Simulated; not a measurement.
# H2, PBE: a self-consistent calculation at fixed positions

Program: an electronic-structure code (development build), plane waves with its own PAW datasets. The system is an isolated atom, molecule or cluster in a periodic box.

## Input

Lengths are in Å, energies in eV and positions fractional. Keys for the starting density, mixing and convergence are left out.

```yaml
crystal:
  lattice:
    - [7.361998, 0.0, 0.0]
    - [0.0, 7.35708, 0.0]
    - [0.0, 0.0, 8.448678]
  atoms:
    - { symbol: H, position: [0.424023, 0.092301, 0.955526] }
    - { symbol: H, position: [0.495884, 0.144631, 0.993884] }
kpoints:
  mp_grid: { grid: [1, 1, 1], shift: [0.0, 0.0, 0.0] }
magnetization:
  spin_polarized: false
scf:
  occupations: { method: fermi_dirac }
  lower_state_search: "off"
hamiltonian:
  pseudopotentials: { kind: paw }
  xc: pbe
basis:
  ecutwfc: 420
```

## Result

- Free energy: -31.7380 eV per cell, -15.8690 eV per atom (its zero depends on the PAW datasets)
- Energy extrapolated to zero smearing: -31.7380 eV per cell
- Valence electrons: 2
- k-points at the start of the run: 1
- Spin: not polarised

Electrons near each atom are the smooth valence density's integral over a sphere (radii in Å: H 0.66). The spheres may overlap, only waves up to 11 Å⁻¹ are summed, and the values aren't ionic charges.

| Atom | Electrons |
|---|---|
| H 1 | 0.80 |
| H 2 | 0.80 |

Long-wave Fourier components of the smooth valence density, as its integral over the cell times exp(-iG·r), in electrons:

| h k l | d, Å | Re | Im |
|---|---|---|---|
| 0 0 1 | 8.449 | 1.85 | 0.30 |
| 1 0 0 | 7.362 | -1.77 | -0.45 |
| 0 1 0 | 7.357 | 1.35 | -1.24 |
| 1 0 1 | 5.550 | -1.55 | -0.67 |
| 1 0 -1 | 5.550 | -1.74 | -0.16 |
| 0 1 1 | 5.548 | 1.42 | -0.94 |
| 0 1 -1 | 5.548 | 1.08 | -1.37 |
| 1 1 0 | 5.204 | -1.45 | 0.78 |
| 1 -1 0 | 5.204 | -0.93 | -1.44 |
| 1 1 1 | 4.431 | -1.42 | 0.49 |
| 1 1 -1 | 4.431 | -1.27 | 0.97 |
| 1 -1 1 | 4.431 | -0.65 | -1.47 |
| 1 -1 -1 | 4.431 | -1.09 | -1.21 |
| 0 0 2 | 4.224 | 1.49 | 0.49 |

This state isn't known to be the ground state.
